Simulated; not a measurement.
# F8Na2Au2, a composed functional: a self-consistent calculation at fixed positions

Program: an electronic-structure code (development build), plane waves with its own PAW datasets. The cell is a slab in vacuum. It was generated, and needn't be a real material.

## Input

Lengths are in Å, energies in eV and positions fractional. Keys for the starting density, mixing and convergence are left out.

```yaml
crystal:
  lattice:
    - [6.823989, 0.0, 0.0]
    - [2.388512, 5.021726, 0.0]
    - [0.0, 0.0, 21.38575331]
  atoms:
    - { symbol: F, position: [0.053612, 0.635318, 0.54657739] }
    - { symbol: F, position: [0.12528, 0.092457, 0.5826331] }
    - { symbol: F, position: [0.889515, 0.371268, 0.46413057] }
    - { symbol: F, position: [0.82144, 0.897725, 0.42754909] }
    - { symbol: F, position: [0.696115, 0.458867, 0.60253914] }
    - { symbol: F, position: [0.304521, 0.16079, 0.39746087] }
    - { symbol: F, position: [0.531759, 0.890886, 0.51877101] }
    - { symbol: F, position: [0.471504, 0.428257, 0.48237351] }
    - { symbol: Na, position: [0.793319, 0.086658, 0.53273182] }
    - { symbol: Na, position: [0.556366, 0.723526, 0.41247322] }
    - { symbol: Au, position: [0.172809, 0.406577, 0.47291615] }
    - { symbol: Au, position: [0.411824, 0.760472, 0.59726504] }
kpoints:
  mp_grid: { grid: [3, 4, 1], shift: [0.5, 0.5, 0.0] }
magnetization:
  spin_polarized: false
scf:
  occupations: { method: fermi_dirac }
  lower_state_search: "off"
hamiltonian:
  pseudopotentials: { kind: paw }
  xc:
    exchange: { pbe: { weight: 1.0, kappa: 0.831, mu: 0.1609 } }
    correlation: pbe
efield:
  axis: 3
  dipole_correction: true
  amplitude: -0.003
basis:
  ecutwfc: 420
```

## Result

- Free energy: -35484.5219 eV per cell, -2957.0435 eV per atom (its zero depends on the PAW datasets)
- Energy extrapolated to zero smearing: -35484.4168 eV per cell
- Valence electrons: 112
- k-points at the start of the run: 6
- Spin: not polarised

Electrons near each atom are the smooth valence density's integral over a sphere (radii in Å: F 0.96, Na 1.40, Au 1.40). The spheres may overlap, only waves up to 11 Å⁻¹ are summed, and the values aren't ionic charges.

| Atom | Electrons |
|---|---|
| F 1 | 6.63 |
| F 2 | 6.61 |
| F 3 | 6.61 |
| F 4 | 6.52 |
| F 5 | 6.65 |
| F 6 | 6.61 |
| F 7 | 6.57 |
| F 8 | 6.61 |
| Na 9 | 8.24 |
| Na 10 | 8.20 |
| Au 11 | 17.75 |
| Au 12 | 17.68 |

Long-wave Fourier components of the smooth valence density, as the integral over the cell of the density times exp(-iG·r), in electrons:

| h k l | d, Å | Re | Im |
|---|---|---|---|
| 0 0 1 | 21.386 | -101 | 5.63 |
| 0 0 2 | 10.693 | 72.1 | -8.09 |
| 0 0 3 | 7.129 | -35.6 | 5.91 |
| 1 0 0 | 6.162 | -10.0 | -9.09 |
| 1 0 1 | 5.921 | 7.96 | 4.55 |
| 1 0 -1 | 5.921 | 5.82 | 11.0 |
| 0 0 4 | 5.346 | 3.33 | -0.02 |
| 1 0 2 | 5.339 | -0.93 | 0.41 |
| 1 0 -2 | 5.339 | 2.77 | -9.31 |
| 1 1 0 | 5.115 | -8.23 | -15.0 |
| 0 1 0 | 5.022 | -8.12 | 5.01 |
| 1 1 1 | 4.974 | 18.6 | 23.8 |
| 1 1 -1 | 4.974 | -1.59 | -3.56 |
| 0 1 1 | 4.889 | 0.89 | -2.53 |

This state isn't known to be the ground state.
